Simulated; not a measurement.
# Cu4Zn2Si2S8, r2SCAN: a self-consistent calculation at fixed positions

Program: an electronic-structure code (development build), plane waves with its own PAW datasets. The cell is strained, with displaced atoms. It was generated, and needn't be a real material.

## Input

Lengths are in Å, energies in eV and positions fractional. Keys for the starting density, mixing and convergence are left out.

```yaml
crystal:
  lattice:
    - [7.38136, -0.218626, -0.06287]
    - [-0.188134, 6.30075, -0.149428]
    - [-0.051898, -0.143342, 6.149797]
  atoms:
    - { symbol: Cu, position: [0.236849, 0.17394, 0.322446] }
    - { symbol: Cu, position: [0.257513, 0.833667, 0.844541] }
    - { symbol: Cu, position: [0.762561, 0.165342, 0.336677] }
    - { symbol: Cu, position: [0.758036, 0.837452, 0.823796] }
    - { symbol: Zn, position: [0.01052, 0.351218, 0.834517] }
    - { symbol: Zn, position: [0.505457, 0.668701, 0.33882] }
    - { symbol: Si, position: [0.997221, 0.680551, 0.33461] }
    - { symbol: Si, position: [0.500758, 0.317402, 0.845385] }
    - { symbol: S, position: [0.015296, 0.367549, 0.455959] }
    - { symbol: S, position: [0.501748, 0.645016, 0.960603] }
    - { symbol: S, position: [0.009859, 0.675846, 0.995442] }
    - { symbol: S, position: [0.500673, 0.320905, 0.491209] }
    - { symbol: S, position: [0.251789, 0.179028, 0.955248] }
    - { symbol: S, position: [0.233999, 0.820511, 0.44817] }
    - { symbol: S, position: [0.7419, 0.185396, 0.976191] }
    - { symbol: S, position: [0.760717, 0.834498, 0.434086] }
kpoints:
  mp_grid: { grid: [3, 3, 3], shift: [0.5, 0.0, 0.5] }
magnetization:
  spin_polarized: false
scf:
  occupations: { method: fermi_dirac }
  lower_state_search: "off"
hamiltonian:
  pseudopotentials: { kind: paw }
  xc: r2scan
basis:
  ecutwfc: 500
```

## Result

- Free energy: -41710.6940 eV per cell, -2606.9184 eV per atom (its zero depends on the PAW datasets)
- Energy extrapolated to zero smearing: -41710.6940 eV per cell
- Valence electrons: 156
- k-points at the start of the run: 14
- Spin: not polarised

Electrons near each atom are the smooth valence density's integral over a sphere (radii in Å: Cu 1.40, Zn 1.40, Si 1.40, S 1.32). The spheres may overlap, only waves up to 11 Å⁻¹ are summed, and the values aren't ionic charges.

| Atom | Electrons |
|---|---|
| Cu 1 | 18.77 |
| Cu 2 | 18.72 |
| Cu 3 | 18.88 |
| Cu 4 | 18.56 |
| Zn 5 | 11.55 |
| Zn 6 | 11.52 |
| Si 7 | 4.29 |
| Si 8 | 3.95 |
| S 9 | 5.62 |
| S 10 | 5.56 |
| S 11 | 5.67 |
| S 12 | 5.52 |
| S 13 | 5.64 |
| S 14 | 5.65 |
| S 15 | 5.57 |
| S 16 | 5.69 |

Long-wave Fourier components of the smooth valence density, as the integral over the cell of the density times exp(-iG·r), in electrons:

| h k l | d, Å | Re | Im |
|---|---|---|---|
| 1 0 0 | 7.371 | 3.47 | -1.03 |
| 0 1 0 | 6.287 | 19.1 | 0.09 |
| 0 0 1 | 6.144 | 1.26 | -2.22 |
| 1 -1 0 | 4.932 | 1.13 | 15.0 |
| 1 0 -1 | 4.764 | 6.17 | -12.3 |
| 1 0 1 | 4.676 | 5.87 | 5.67 |
| 1 1 0 | 4.647 | -0.73 | -11.2 |
| 0 1 -1 | 4.503 | 30.7 | 18.0 |
| 0 1 1 | 4.293 | -30.1 | 16.4 |
| 1 -1 1 | 3.893 | -3.34 | -10.4 |
| 1 -1 -1 | 3.800 | -6.97 | 4.52 |
| 1 1 -1 | 3.794 | -0.62 | 6.82 |
| 2 0 0 | 3.685 | -41.3 | -0.61 |
| 1 1 1 | 3.625 | -5.88 | -8.37 |

This state isn't known to be the ground state.
